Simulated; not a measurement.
# Fe12Dy, a composed functional: a self-consistent calculation at fixed positions

Program: an electronic-structure code (development build), plane waves with its own PAW datasets. The cell is a known structure type with other elements put in, at an estimated volume. It was generated, and needn't be a real material.

## Input

Lengths are in Å, energies in eV and positions fractional. Keys for the starting density, mixing and convergence are left out.

```yaml
crystal:
  lattice:
    - [0.0, 0.0, 4.579448]
    - [4.124196, -4.124196, 2.289724]
    - [4.124196, 4.124196, -2.289724]
  atoms:
    - { symbol: Fe, position: [0.0, 0.36, 0.36] }
    - { symbol: Fe, position: [0.36, 0.64, 0.36] }
    - { symbol: Fe, position: [0.0, 0.64, 0.64] }
    - { symbol: Fe, position: [0.64, 0.36, 0.64] }
    - { symbol: Fe, position: [0.5, 0.0, 0.5] }
    - { symbol: Fe, position: [0.5, 0.5, 0.0] }
    - { symbol: Fe, position: [0.0, 0.0, 0.5] }
    - { symbol: Fe, position: [0.0, 0.5, 0.0] }
    - { symbol: Fe, position: [0.5, 0.78, 0.78] }
    - { symbol: Fe, position: [0.28, 0.22, 0.78] }
    - { symbol: Fe, position: [0.5, 0.22, 0.22] }
    - { symbol: Fe, position: [0.72, 0.78, 0.22] }
    - { symbol: Dy, position: [0.0, 0.0, 0.0] }
kpoints:
  mp_grid: { grid: [5, 3, 3], shift: [0.5, 0.5, 0.5] }
magnetization:
  spin_polarized: false
scf:
  occupations: { method: fermi_dirac }
  lower_state_search: "off"
hamiltonian:
  pseudopotentials: { kind: paw }
  xc: { exchange: { rpw86: 0.59, slater: 0.41 }, correlation: pbe }
basis:
  ecutwfc: 420
```

## Result

- Free energy: -64030.2648 eV per cell, -4925.4050 eV per atom (its zero depends on the PAW datasets)
- Energy extrapolated to zero smearing: -64029.5406 eV per cell
- Valence electrons: 212
- k-points at the start of the run: 16
- Spin: not polarised

Electrons near each atom are the smooth valence density's integral over a sphere (radii in Å: Fe 1.40, Dy 1.40). The spheres may overlap, only waves up to 11 Å⁻¹ are summed, and the values aren't ionic charges.

| Atom | Electrons |
|---|---|
| Fe 1 | 15.97 |
| Fe 2 | 15.97 |
| Fe 3 | 15.97 |
| Fe 4 | 15.97 |
| Fe 5 | 16.37 |
| Fe 6 | 16.37 |
| Fe 7 | 16.37 |
| Fe 8 | 16.37 |
| Fe 9 | 16.15 |
| Fe 10 | 16.15 |
| Fe 11 | 16.15 |
| Fe 12 | 16.15 |
| Dy 13 | 18.08 |

Long-wave Fourier components of the smooth valence density, as its integral over the cell times exp(-iG·r), in electrons:

| h k l | d, Å | Re | Im |
|---|---|---|---|
| 0 0 1 | 5.832 | -8.73 | 0.00 |
| 0 1 0 | 5.832 | -8.73 | 0.00 |
| 0 1 1 | 4.124 | -14.3 | 0.00 |
| 0 1 -1 | 4.124 | -14.3 | 0.00 |
| 1 0 0 | 4.004 | -6.54 | 0.00 |
| 1 0 -1 | 4.004 | -6.54 | 0.00 |
| 1 1 0 | 4.004 | -6.54 | 0.00 |
| 1 1 -1 | 4.004 | -6.54 | 0.00 |
| 0 0 2 | 2.916 | 7.09 | 0.00 |
| 0 2 0 | 2.916 | 7.09 | 0.00 |
| 1 0 1 | 2.873 | 10.4 | 0.00 |
| 1 0 -2 | 2.873 | 10.4 | 0.00 |
| 1 1 1 | 2.873 | 10.4 | 0.00 |
| 1 1 -2 | 2.873 | 10.4 | 0.00 |

This state isn't known to be the ground state.
